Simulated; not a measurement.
# YSn3, a composed functional: a self-consistent calculation at fixed positions

Program: an electronic-structure code (development build), plane waves with its own PAW datasets. The cell is a known structure type with other elements put in, at an estimated volume, with no exact symmetry. It was generated, and needn't be a real material.

## Input

Lengths are in Å, energies in eV and positions fractional. Keys for the starting density, mixing and convergence are left out.

```yaml
crystal:
  lattice:
    - [4.73508088, -0.00164368, 0.01870155]
    - [-0.00164368, 4.73090778, 0.0249577]
    - [0.01870155, 0.0249577, 4.73014087]
  atoms:
    - { symbol: "Y", position: [0.999748, 0.006928, 0.023529] }
    - { symbol: Sn, position: [0.968486, 0.494882, 0.521676] }
    - { symbol: Sn, position: [0.486753, 0.015367, 0.493689] }
    - { symbol: Sn, position: [0.501167, 0.484755, 0.977556] }
kpoints:
  mp_grid: { grid: [4, 4, 4], shift: [0.0, 0.0, 0.5] }
magnetization:
  spin_polarized: false
scf:
  occupations: { method: cold, width: 0.1612 }
  lower_state_search: "off"
hamiltonian:
  pseudopotentials: { kind: paw }
  xc: { exchange: slater, correlation: pbe }
basis:
  ecutwfc: 420
```

## Result

- Free energy: -21172.2183 eV per cell, -5293.0546 eV per atom (its zero depends on the PAW datasets)
- Energy extrapolated to zero smearing: -21172.2160 eV per cell
- Valence electrons: 53
- k-points at the start of the run: 32
- Spin: not polarised

Electrons near each atom are the smooth valence density's integral over a sphere (radii in Å: Y 1.40, Sn 1.40). The spheres may overlap, only waves up to 11 Å⁻¹ are summed, and the values aren't ionic charges.

| Atom | Electrons |
|---|---|
| Y 1 | 8.82 |
| Sn 2 | 12.19 |
| Sn 3 | 12.19 |
| Sn 4 | 12.21 |

Long-wave Fourier components of the smooth valence density, as its integral over the cell times exp(-iG·r), in electrons:

| h k l | d, Å | Re | Im |
|---|---|---|---|
| 1 0 0 | 4.735 | -3.35 | 1.32 |
| 0 1 0 | 4.731 | -3.17 | -2.79 |
| 0 0 1 | 4.730 | -3.25 | 1.42 |
| 0 1 1 | 3.363 | -3.00 | -3.64 |
| 1 0 1 | 3.360 | -3.15 | -1.50 |
| 1 -1 0 | 3.348 | -2.88 | -3.69 |
| 1 1 0 | 3.345 | -2.89 | -1.38 |
| 1 0 -1 | 3.333 | -2.60 | -0.35 |
| 0 1 -1 | 3.327 | -3.17 | 3.67 |
| 1 1 1 | 2.748 | 26.8 | 1.71 |
| 1 -1 -1 | 2.735 | 26.2 | 2.34 |
| 1 -1 1 | 2.730 | 26.7 | 1.65 |
| 1 1 -1 | 2.715 | 26.2 | 2.34 |
| 2 0 0 | 2.368 | 22.3 | 3.46 |

This state isn't known to be the ground state.
